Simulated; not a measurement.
# Pd19As4, PBE: a self-consistent calculation at fixed positions

Program: an electronic-structure code (development build), plane waves with its own PAW datasets. The cell is a crystal's, with a point defect. It was generated, and needn't be a real material.

## Input

Lengths are in Å, energies in eV and positions fractional. Keys for the starting density, mixing and convergence are left out.

```yaml
crystal:
  lattice:
    - [8.315241, 3.842084, -0.178453]
    - [2.851974, -4.013754, -0.067151]
    - [1.51698, -0.03284, -8.420126]
  atoms:
    - { symbol: Pd, position: [0.403995, 0.842395, 0.483567] }
    - { symbol: Pd, position: [0.861107, 0.351327, 0.515259] }
    - { symbol: As, position: [0.393913, 0.454168, 0.719116] }
    - { symbol: As, position: [0.840656, 0.901715, 0.728305] }
    - { symbol: As, position: [0.094519, 0.152275, 0.314652] }
    - { symbol: As, position: [0.632789, 0.654166, 0.275424] }
    - { symbol: Pd, position: [0.144563, 0.127813, 0.942053] }
    - { symbol: Pd, position: [0.628448, 0.615461, 0.9684] }
    - { symbol: Pd, position: [0.364466, 0.398015, 0.998035] }
    - { symbol: Pd, position: [0.850321, 0.902432, 0.004569] }
    - { symbol: Pd, position: [0.075241, 0.787092, 0.527795] }
    - { symbol: Pd, position: [0.554274, 0.293531, 0.505517] }
    - { symbol: Pd, position: [0.347429, 0.90043, 0.827066] }
    - { symbol: Pd, position: [0.917469, 0.384061, 0.816] }
    - { symbol: Pd, position: [0.366593, 0.80009, 0.159524] }
    - { symbol: Pd, position: [0.840407, 0.340528, 0.154032] }
    - { symbol: Pd, position: [0.160048, 0.636694, 0.81663] }
    - { symbol: Pd, position: [0.658008, 0.156248, 0.820574] }
    - { symbol: Pd, position: [0.09824, 0.676079, 0.126663] }
    - { symbol: Pd, position: [0.62212, 0.1078, 0.137284] }
    - { symbol: Pd, position: [0.142086, 0.22204, 0.634552] }
    - { symbol: Pd, position: [0.311966, 0.37381, 0.369437] }
    - { symbol: Pd, position: [0.829767, 0.86406, 0.352651] }
kpoints:
  mp_grid: { grid: [2, 4, 2], shift: [0.5, 0.0, 0.0] }
magnetization:
  spin_polarized: false
scf:
  occupations: { method: fermi_dirac }
  lower_state_search: "off"
hamiltonian:
  pseudopotentials: { kind: paw }
  xc: pbe
basis:
  ecutwfc: 420
```

## Result

- Free energy: -151905.2845 eV per cell, -6604.5776 eV per atom (its zero depends on the PAW datasets)
- Energy extrapolated to zero smearing: -151905.0194 eV per cell
- Valence electrons: 402
- k-points at the start of the run: 8
- Spin: not polarised

Electrons near each atom are the smooth valence density's integral over a sphere (radii in Å: Pd 1.40, As 1.40). The spheres may overlap, only waves up to 11 Å⁻¹ are summed, and the values aren't ionic charges.

| Atom | Electrons |
|---|---|
| Pd 1 | 17.25 |
| Pd 2 | 17.20 |
| As 3 | 14.71 |
| As 4 | 14.87 |
| As 5 | 13.96 |
| As 6 | 14.32 |
| Pd 7 | 17.78 |
| Pd 8 | 17.33 |
| Pd 9 | 17.48 |
| Pd 10 | 17.65 |
| Pd 11 | 17.37 |
| Pd 12 | 17.39 |
| Pd 13 | 17.86 |
| Pd 14 | 17.48 |
| Pd 15 | 17.28 |
| Pd 16 | 17.41 |
| Pd 17 | 17.77 |
| Pd 18 | 17.82 |
| Pd 19 | 17.27 |
| Pd 20 | 17.59 |
| Pd 21 | 17.46 |
| Pd 22 | 17.28 |
| Pd 23 | 17.26 |

Long-wave Fourier components of the smooth valence density, as the integral over the cell of the density times exp(-iG·r), in electrons:

| h k l | d, Å | Re | Im |
|---|---|---|---|
| 1 0 0 | 8.889 | 8.91 | -9.17 |
| 0 0 1 | 8.385 | 24.0 | 8.21 |
| 1 0 1 | 6.655 | 12.9 | 22.7 |
| 1 0 -1 | 5.663 | -24.4 | -2.60 |
| 0 1 0 | 4.821 | -0.56 | -7.55 |
| 1 1 0 | 4.569 | 24.6 | 10.6 |
| 2 0 0 | 4.444 | -20.3 | 13.5 |
| 0 1 1 | 4.351 | 18.3 | 12.0 |
| 1 1 1 | 4.327 | -8.16 | 9.45 |
| 2 0 1 | 4.217 | -28.3 | -11.7 |
| 0 0 2 | 4.192 | 9.45 | 16.5 |
| 1 0 2 | 4.051 | -2.54 | -8.64 |
| 0 1 -1 | 4.027 | -16.6 | 15.3 |
| 1 -1 0 | 3.969 | -1.02 | 13.8 |

This state isn't known to be the ground state.
